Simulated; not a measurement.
# Pd8Pr4, a composed functional: a self-consistent calculation at fixed positions

Program: an electronic-structure code (development build), plane waves with its own PAW datasets. The cell is strained, with displaced atoms. It was generated, and needn't be a real material.

## Input

Lengths are in Å, energies in eV and positions fractional. Keys for the starting density, mixing and convergence are left out.

```yaml
crystal:
  lattice:
    - [2.012628, 2.02145, 5.123728]
    - [6.37035, -2.017172, -5.264642]
    - [2.183139, 6.222465, -5.261246]
  atoms:
    - { symbol: Pd, position: [0.146222, 0.053284, 0.59454] }
    - { symbol: Pd, position: [0.662601, 0.546606, 0.643699] }
    - { symbol: Pd, position: [0.960551, 0.303255, 0.096221] }
    - { symbol: Pd, position: [0.425831, 0.814152, 0.097514] }
    - { symbol: Pd, position: [0.559996, 0.21229, 0.857697] }
    - { symbol: Pd, position: [0.106519, 0.682736, 0.883731] }
    - { symbol: Pd, position: [0.296091, 0.473918, 0.327228] }
    - { symbol: Pd, position: [0.81641, 0.951733, 0.348916] }
    - { symbol: Pr, position: [0.02059, 0.994459, 0.02206] }
    - { symbol: Pr, position: [0.560552, 0.519754, 0.016594] }
    - { symbol: Pr, position: [0.731104, 0.225288, 0.516207] }
    - { symbol: Pr, position: [0.267952, 0.74828, 0.501674] }
kpoints:
  mp_grid: { grid: [4, 3, 3], shift: [0.5, 0.5, 0.5] }
magnetization:
  spin_polarized: false
scf:
  occupations: { method: fermi_dirac }
  lower_state_search: standard
hamiltonian:
  pseudopotentials: { kind: paw }
  xc: { exchange: r2scan, correlation: pbesol }
basis:
  ecutwfc: 500
```

## Result

- Free energy: -83782.0291 eV per cell, -6981.8358 eV per atom (its zero depends on the PAW datasets)
- Energy extrapolated to zero smearing: -83781.1862 eV per cell
- Valence electrons: 196
- k-points at the start of the run: 18
- Spin: not polarised

Electrons near each atom are the smooth valence density's integral over a sphere (radii in Å: Pd 1.40, Pr 1.40). The spheres may overlap, only waves up to 11 Å⁻¹ are summed, and the values aren't ionic charges.

| Atom | Electrons |
|---|---|
| Pd 1 | 17.09 |
| Pd 2 | 17.12 |
| Pd 3 | 17.13 |
| Pd 4 | 17.20 |
| Pd 5 | 17.14 |
| Pd 6 | 17.15 |
| Pd 7 | 17.10 |
| Pd 8 | 17.14 |
| Pr 9 | 10.29 |
| Pr 10 | 10.28 |
| Pr 11 | 10.26 |
| Pr 12 | 10.27 |

Long-wave Fourier components of the smooth valence density, as its integral over the cell times exp(-iG·r), in electrons:

| h k l | d, Å | Re | Im |
|---|---|---|---|
| 0 0 1 | 7.698 | 8.57 | -2.25 |
| 0 1 0 | 7.378 | -0.97 | 2.05 |
| 0 1 1 | 6.673 | -3.56 | -2.29 |
| 1 0 0 | 5.448 | 0.50 | -4.71 |
| 1 -1 0 | 5.248 | -1.80 | 7.53 |
| 1 -1 -1 | 5.173 | -85.4 | 6.22 |
| 1 0 -1 | 4.586 | 4.69 | 3.12 |
| 0 1 -1 | 4.563 | -10.9 | 5.79 |
| 1 0 1 | 4.320 | -5.91 | -9.14 |
| 0 1 2 | 4.073 | 8.41 | 0.58 |
| 1 -2 -1 | 3.955 | 1.29 | 1.48 |
| 0 2 1 | 3.929 | 12.9 | -2.47 |
| 0 0 2 | 3.849 | 26.8 | -5.61 |
| 1 1 0 | 3.840 | 44.2 | -2.53 |

This state isn't known to be the ground state.
